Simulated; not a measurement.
# B2O6V2, PBE: a self-consistent calculation at fixed positions

Program: an electronic-structure code (development build), plane waves with its own PAW datasets. The cell is disordered. It was generated, and needn't be a real material.

## Input

Lengths are in Å, energies in eV and positions fractional. Keys for the starting density, mixing and convergence are left out.

```yaml
crystal:
  lattice:
    - [4.878179, -0.116375, -0.609893]
    - [1.026448, 4.272289, -0.083064]
    - [-0.690437, -0.530241, 4.73047]
  atoms:
    - { symbol: B, position: [0.401841, 0.351587, 0.084675] }
    - { symbol: B, position: [0.628874, 0.222616, 0.781098] }
    - { symbol: O, position: [0.458637, 0.813557, 0.358321] }
    - { symbol: O, position: [0.236058, 0.540425, 0.387695] }
    - { symbol: O, position: [0.012476, 0.287082, 0.893566] }
    - { symbol: O, position: [0.63664, 0.437709, 0.456055] }
    - { symbol: O, position: [0.757057, 0.799322, 0.658713] }
    - { symbol: O, position: [0.019841, 0.473174, 0.599783] }
    - { symbol: V, position: [0.953136, 0.025801, 0.260671] }
    - { symbol: V, position: [0.351946, 0.823139, 0.845216] }
kpoints:
  mp_grid: { grid: [4, 4, 4], shift: [0.0, 0.5, 0.0] }
magnetization:
  spin_polarized: false
scf:
  occupations: { method: fermi_dirac }
  lower_state_search: "off"
hamiltonian:
  pseudopotentials: { kind: paw }
  xc: pbe
basis:
  ecutwfc: 420
```

## Result

- Free energy: -9516.4869 eV per cell, -951.6487 eV per atom (its zero depends on the PAW datasets)
- Energy extrapolated to zero smearing: -9516.3370 eV per cell
- Valence electrons: 68
- k-points at the start of the run: 32
- Spin: not polarised

Electrons near each atom are the smooth valence density's integral over a sphere (radii in Å: B 1.15, O 0.95, V 1.40). The spheres may overlap, only waves up to 11 Å⁻¹ are summed, and the values aren't ionic charges.

| Atom | Electrons |
|---|---|
| B 1 | 2.53 |
| B 2 | 2.46 |
| O 3 | 5.47 |
| O 4 | 5.52 |
| O 5 | 5.52 |
| O 6 | 5.54 |
| O 7 | 5.50 |
| O 8 | 5.47 |
| V 9 | 11.65 |
| V 10 | 11.85 |

Long-wave Fourier components of the smooth valence density, as the integral over the cell of the density times exp(-iG·r), in electrons:

| h k l | d, Å | Re | Im |
|---|---|---|---|
| 1 0 0 | 4.670 | 3.21 | -3.53 |
| 0 0 1 | 4.614 | -7.72 | 1.03 |
| 0 1 0 | 4.269 | 1.39 | 6.97 |
| 1 0 -1 | 3.756 | -0.55 | -2.65 |
| 1 1 0 | 3.474 | 7.79 | -9.32 |
| 0 1 -1 | 3.322 | 13.3 | 0.42 |
| 1 1 -1 | 3.216 | -4.71 | 6.93 |
| 0 1 1 | 2.974 | 4.92 | -7.53 |
| 1 0 1 | 2.952 | 1.25 | -8.69 |
| 1 -1 0 | 2.905 | -3.91 | 13.8 |
| 1 -1 -1 | 2.542 | -4.38 | 11.0 |
| 1 1 1 | 2.477 | 8.16 | -15.6 |
| 1 -1 1 | 2.382 | -0.04 | -9.06 |
| 2 0 0 | 2.335 | 6.45 | 6.69 |

This state isn't known to be the ground state.
